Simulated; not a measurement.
# Eu6As6, PBE: a self-consistent calculation at fixed positions

Program: an electronic-structure code (development build), plane waves with its own PAW datasets. The cell is strained, with displaced atoms. It was generated, and needn't be a real material.

## Input

Lengths are in Å, energies in eV and positions fractional. Keys for the starting density, mixing and convergence are left out.

```yaml
crystal:
  lattice:
    - [8.041188, -0.002635, -0.006952]
    - [-4.022876, 6.976397, 0.002311]
    - [-0.005233, -0.001013, 6.055993]
  atoms:
    - { symbol: Eu, position: [0.64297, 0.007808, 0.492645] }
    - { symbol: Eu, position: [0.356727, 0.327172, 0.535345] }
    - { symbol: Eu, position: [0.990513, 0.668301, 0.504566] }
    - { symbol: As, position: [0.015667, 0.998527, 0.256486] }
    - { symbol: As, position: [0.008167, 0.005404, 0.65727] }
    - { symbol: Eu, position: [0.32574, 0.008488, 0.002322] }
    - { symbol: Eu, position: [0.686479, 0.697132, 0.012455] }
    - { symbol: Eu, position: [0.982517, 0.330509, 0.058571] }
    - { symbol: As, position: [0.314203, 0.670649, 0.217065] }
    - { symbol: As, position: [0.322075, 0.659653, 0.766083] }
    - { symbol: As, position: [0.632847, 0.338381, 0.17653] }
    - { symbol: As, position: [0.665339, 0.337029, 0.798358] }
kpoints:
  mp_grid: { grid: [3, 3, 3], shift: [0.0, 0.0, 0.5] }
magnetization:
  spin_polarized: false
scf:
  occupations: { method: fermi_dirac }
  lower_state_search: "off"
hamiltonian:
  pseudopotentials: { kind: paw }
  xc: pbe
basis:
  ecutwfc: 420
```

## Result

- Free energy: -81708.3158 eV per cell, -6809.0263 eV per atom (its zero depends on the PAW datasets)
- Energy extrapolated to zero smearing: -81705.7217 eV per cell
- Valence electrons: 192
- k-points at the start of the run: 14
- Spin: not polarised

Electrons near each atom are the smooth valence density's integral over a sphere (radii in Å: Eu 1.40, As 1.40). The spheres may overlap, only waves up to 11 Å⁻¹ are summed, and the values aren't ionic charges.

| Atom | Electrons |
|---|---|
| Eu 1 | 14.69 |
| Eu 2 | 14.75 |
| Eu 3 | 14.75 |
| As 4 | 14.22 |
| As 5 | 14.21 |
| Eu 6 | 14.80 |
| Eu 7 | 14.74 |
| Eu 8 | 14.75 |
| As 9 | 14.07 |
| As 10 | 14.01 |
| As 11 | 14.33 |
| As 12 | 14.30 |

Long-wave Fourier components of the smooth valence density, as its integral over the cell times exp(-iG·r), in electrons:

| h k l | d, Å | Re | Im |
|---|---|---|---|
| 0 1 0 | 6.975 | 2.55 | -0.71 |
| 1 -1 0 | 6.969 | -0.17 | -9.96 |
| 1 0 0 | 6.965 | -1.70 | -2.16 |
| 0 0 1 | 6.056 | 5.57 | -4.78 |
| 1 -1 -1 | 4.574 | -13.1 | -3.52 |
| 1 0 -1 | 4.574 | -11.7 | 11.3 |
| 0 1 -1 | 4.574 | -12.4 | -0.01 |
| 0 1 1 | 4.572 | -11.5 | -5.82 |
| 1 -1 1 | 4.568 | -8.01 | -0.91 |
| 1 0 1 | 4.566 | -9.35 | -1.31 |
| 1 -2 0 | 4.027 | 39.2 | 0.83 |
| 1 1 0 | 4.024 | 32.9 | 3.74 |
| 2 -1 0 | 4.021 | 32.7 | 5.10 |
| 0 2 0 | 3.487 | -3.06 | -0.18 |

This state isn't known to be the ground state.
